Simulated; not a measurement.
# F12Ta2Ag, a composed functional: a self-consistent calculation at fixed positions

Program: an electronic-structure code (development build), plane waves with its own PAW datasets. The cell matches entry 1509318 of the Crystallography Open Database, at 0.970 times its volume per atom.

## Input

Lengths are in Å, energies in eV and positions fractional. Keys for the starting density, mixing and convergence are left out.

```yaml
crystal:
  lattice:
    - [8.95291084, 0.0, 0.0]
    - [-1.19144791, 5.40999733, 0.0]
    - [-0.13739214, -2.56536929, 4.45843873]
  atoms:
    - { symbol: F, position: [0.1305, 0.73, 0.9729] }
    - { symbol: F, position: [0.8695, 0.27, 0.0271] }
    - { symbol: F, position: [0.2028, 0.2856, 0.9136] }
    - { symbol: F, position: [0.7972, 0.7144, 0.0864] }
    - { symbol: F, position: [0.436, 0.7349, 0.0172] }
    - { symbol: F, position: [0.564, 0.2651, 0.9828] }
    - { symbol: F, position: [0.3712, 0.2704, 0.4712] }
    - { symbol: F, position: [0.6288, 0.7296, 0.5288] }
    - { symbol: F, position: [0.081, 0.258, 0.4394] }
    - { symbol: F, position: [0.919, 0.742, 0.5606] }
    - { symbol: Ta, position: [0.2694, 0.5109, 0.7346] }
    - { symbol: Ta, position: [0.7306, 0.4891, 0.2654] }
    - { symbol: F, position: [0.2775, 0.7342, 0.5579] }
    - { symbol: F, position: [0.7225, 0.2658, 0.4421] }
    - { symbol: Ag, position: [0.0, 0.0, 0.0] }
kpoints:
  mp_grid: { grid: [2, 4, 4], shift: [0.5, 0.0, 0.5] }
magnetization:
  spin_polarized: false
scf:
  occupations: { method: fermi_dirac }
  lower_state_search: "off"
hamiltonian:
  pseudopotentials: { kind: paw }
  xc: { exchange: { b88: 0.63, rpbe: 0.37 }, correlation: lyp }
basis:
  ecutwfc: 420
```

## Result

- Free energy: -37238.2621 eV per cell, -2482.5508 eV per atom (its zero depends on the PAW datasets)
- Energy extrapolated to zero smearing: -37238.1917 eV per cell
- Valence electrons: 129
- k-points at the start of the run: 16
- Spin: not polarised

Electrons near each atom are the smooth valence density's integral over a sphere (radii in Å: F 0.96, Ta 1.40, Ag 1.40). The spheres may overlap, only waves up to 11 Å⁻¹ are summed, and the values aren't ionic charges.

| Atom | Electrons |
|---|---|
| F 1 | 6.78 |
| F 2 | 6.78 |
| F 3 | 6.77 |
| F 4 | 6.77 |
| F 5 | 6.78 |
| F 6 | 6.78 |
| F 7 | 6.77 |
| F 8 | 6.77 |
| F 9 | 6.78 |
| F 10 | 6.78 |
| Ta 11 | 12.60 |
| Ta 12 | 12.60 |
| F 13 | 6.76 |
| F 14 | 6.76 |
| Ag 15 | 18.18 |

Long-wave Fourier components of the smooth valence density, as its integral over the cell times exp(-iG·r), in electrons:

| h k l | d, Å | Re | Im |
|---|---|---|---|
| 1 0 0 | 8.642 | 15.8 | 0.00 |
| 0 1 0 | 4.689 | -11.6 | 0.00 |
| 1 -1 0 | 4.661 | 16.9 | 0.00 |
| 0 1 -1 | 4.561 | 22.3 | 0.00 |
| 0 0 1 | 4.458 | 13.4 | 0.00 |
| 2 0 0 | 4.321 | -10.0 | 0.00 |
| 1 0 -1 | 4.233 | -8.77 | 0.00 |
| 1 -1 1 | 4.206 | -9.11 | 0.00 |
| 1 1 -1 | 3.881 | 38.9 | 0.00 |
| 1 0 1 | 3.737 | 37.6 | 0.00 |
| 1 1 0 | 3.734 | 16.6 | 0.00 |
| 2 -1 0 | 3.692 | 37.3 | 0.00 |
| 2 0 -1 | 3.369 | 19.0 | 0.00 |
| 2 -1 1 | 3.301 | 16.7 | 0.00 |

This state isn't known to be the ground state.
